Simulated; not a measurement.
# Ag2LuIn, a composed functional: a self-consistent calculation at fixed positions

Program: an electronic-structure code (development build), plane waves with its own PAW datasets. The cell is a known structure type with other elements put in, at an estimated volume. It was generated, and needn't be a real material.

## Input

Lengths are in Å, energies in eV and positions fractional. Keys for the starting density, mixing and convergence are left out.

```yaml
crystal:
  lattice:
    - [0.0, 3.408401, 3.408401]
    - [3.408401, 0.0, 3.408401]
    - [3.408401, 3.408401, 0.0]
  atoms:
    - { symbol: Ag, position: [0.25, 0.25, 0.25] }
    - { symbol: Ag, position: [0.75, 0.75, 0.75] }
    - { symbol: Lu, position: [0.0, 0.0, 0.0] }
    - { symbol: In, position: [0.5, 0.5, 0.5] }
kpoints:
  mp_grid: { grid: [5, 5, 5], shift: [0.0, 0.0, 0.0] }
magnetization:
  spin_polarized: false
scf:
  occupations: { method: fermi_dirac, width: 0.012 }
  lower_state_search: "off"
hamiltonian:
  pseudopotentials: { kind: paw }
  xc: { exchange: r2scan, correlation: pbesol }
basis:
  ecutwfc: 500
```

## Result

- Free energy: -35602.4247 eV per cell, -8900.6062 eV per atom (its zero depends on the PAW datasets)
- Energy extrapolated to zero smearing: -35602.4235 eV per cell
- Valence electrons: 76
- k-points at the start of the run: 10
- Spin: not polarised

Electrons near each atom are the smooth valence density's integral over a sphere (radii in Å: Ag 1.40, Lu 1.40, In 1.40). The spheres may overlap, only waves up to 11 Å⁻¹ are summed, and the values aren't ionic charges.

| Atom | Electrons |
|---|---|
| Ag 1 | 18.20 |
| Ag 2 | 18.20 |
| Lu 3 | 22.89 |
| In 4 | 11.54 |

Long-wave Fourier components of the smooth valence density, as its integral over the cell times exp(-iG·r), in electrons:

| h k l | d, Å | Re | Im |
|---|---|---|---|
| 1 1 1 | 3.936 | 10.3 | 0.00 |
| 0 0 1 | 3.936 | 10.3 | 0.00 |
| 0 1 0 | 3.936 | 10.3 | 0.00 |
| 1 0 0 | 3.936 | 10.3 | 0.00 |
| 0 1 1 | 3.408 | -0.76 | 0.00 |
| 1 0 1 | 3.408 | -0.76 | 0.00 |
| 1 1 0 | 3.408 | -0.76 | 0.00 |
| 1 1 2 | 2.410 | 41.7 | 0.00 |
| 1 -1 0 | 2.410 | 41.7 | 0.00 |
| 0 1 -1 | 2.410 | 41.7 | 0.00 |
| 1 0 -1 | 2.410 | 41.7 | 0.00 |
| 1 2 1 | 2.410 | 41.7 | 0.00 |
| 2 1 1 | 2.410 | 41.7 | 0.00 |
| 0 1 2 | 2.055 | 8.01 | 0.00 |

This state isn't known to be the ground state.
